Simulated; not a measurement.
# ZnMnF3, a composed functional: a self-consistent calculation at fixed positions

Program: an electronic-structure code (development build), plane waves with its own PAW datasets. The cell is a known structure type with other elements put in, then strained and with its atoms displaced. It was generated, and needn't be a real material.

## Input

Lengths are in Å, energies in eV and positions fractional. Keys for the starting density, mixing and convergence are left out.

```yaml
crystal:
  lattice:
    - [3.788355, -0.007889, 0.004046]
    - [-0.007889, 3.764176, -0.007826]
    - [0.004046, -0.007826, 3.761905]
  atoms:
    - { symbol: Zn, position: [0.496034, 0.499749, 0.517621] }
    - { symbol: Mn, position: [0.996419, 0.988514, 0.997144], spin: 4.5 }
    - { symbol: F, position: [0.525173, 0.515886, 0.993751] }
    - { symbol: F, position: [0.988501, 0.484126, 0.48089] }
    - { symbol: F, position: [0.511424, 0.052009, 0.510446] }
kpoints:
  mp_grid: { grid: [3, 3, 3], shift: [0, 0, 0] }
magnetization:
  spin_polarized: true
scf:
  occupations: { method: fermi_dirac, width: 0.0569 }
hamiltonian:
  pseudopotentials: { kind: paw }
  xc:
    exchange: hjs_pbesol
    correlation: pbesol
    exx: { coeff: 0.202, omega: 0.232 }
basis:
  ecutwfc: 420
```

## Result

The hybrid ran on the mesh above. Its free energy and density were then corrected to a 5×5×5 mesh, by adding the change that a PBEsol run showed between the two meshes.

- Free energy: -9570.0368 eV per cell, -1914.0074 eV per atom (its zero depends on the PAW datasets)
- Valence electrons: 48
- k-points at the start of the run: 14
- Spin: collinear
- Total spin moment of the cell: about 6.0 μB

Electrons near each atom are the smooth valence density's integral over a sphere (radii in Å: Zn 1.40, Mn 1.40, F 0.96). The spheres may overlap, only waves up to 11 Å⁻¹ are summed, and the values aren't ionic charges. The spin moments are the program's own, from other spheres that don't overlap.

| Atom | Electrons | Spin moment, μB |
|---|---|---|
| Zn 1 | 13.29 | 0.00 |
| Mn 2 | 13.58 | 4.84 |
| F 3 | 6.82 | 0.08 |
| F 4 | 6.80 | 0.08 |
| F 5 | 6.86 | 0.08 |

Long-wave Fourier components of the smooth valence density, as its integral over the cell times exp(-iG·r), in electrons:

| h k l | d, Å | Re | Im |
|---|---|---|---|
| 1 0 0 | 3.788 | -3.79 | 1.81 |
| 0 1 0 | 3.764 | -4.15 | -1.12 |
| 0 0 1 | 3.762 | -3.77 | 1.15 |
| 1 -1 0 | 2.676 | 12.5 | -1.76 |
| 1 0 1 | 2.672 | 12.4 | -1.38 |
| 1 0 -1 | 2.667 | 12.4 | 2.32 |
| 0 1 -1 | 2.666 | 12.5 | 3.33 |
| 1 1 0 | 2.665 | 12.6 | 0.90 |
| 0 1 1 | 2.655 | 12.5 | 3.38 |
| 1 -1 1 | 2.185 | 14.3 | 1.49 |
| 1 1 -1 | 2.176 | 13.9 | -2.82 |
| 1 -1 -1 | 2.176 | 14.1 | -1.19 |
| 1 1 1 | 2.173 | 13.5 | -0.15 |
| 2 0 0 | 1.894 | 24.4 | -0.53 |

This state isn't known to be the ground state.
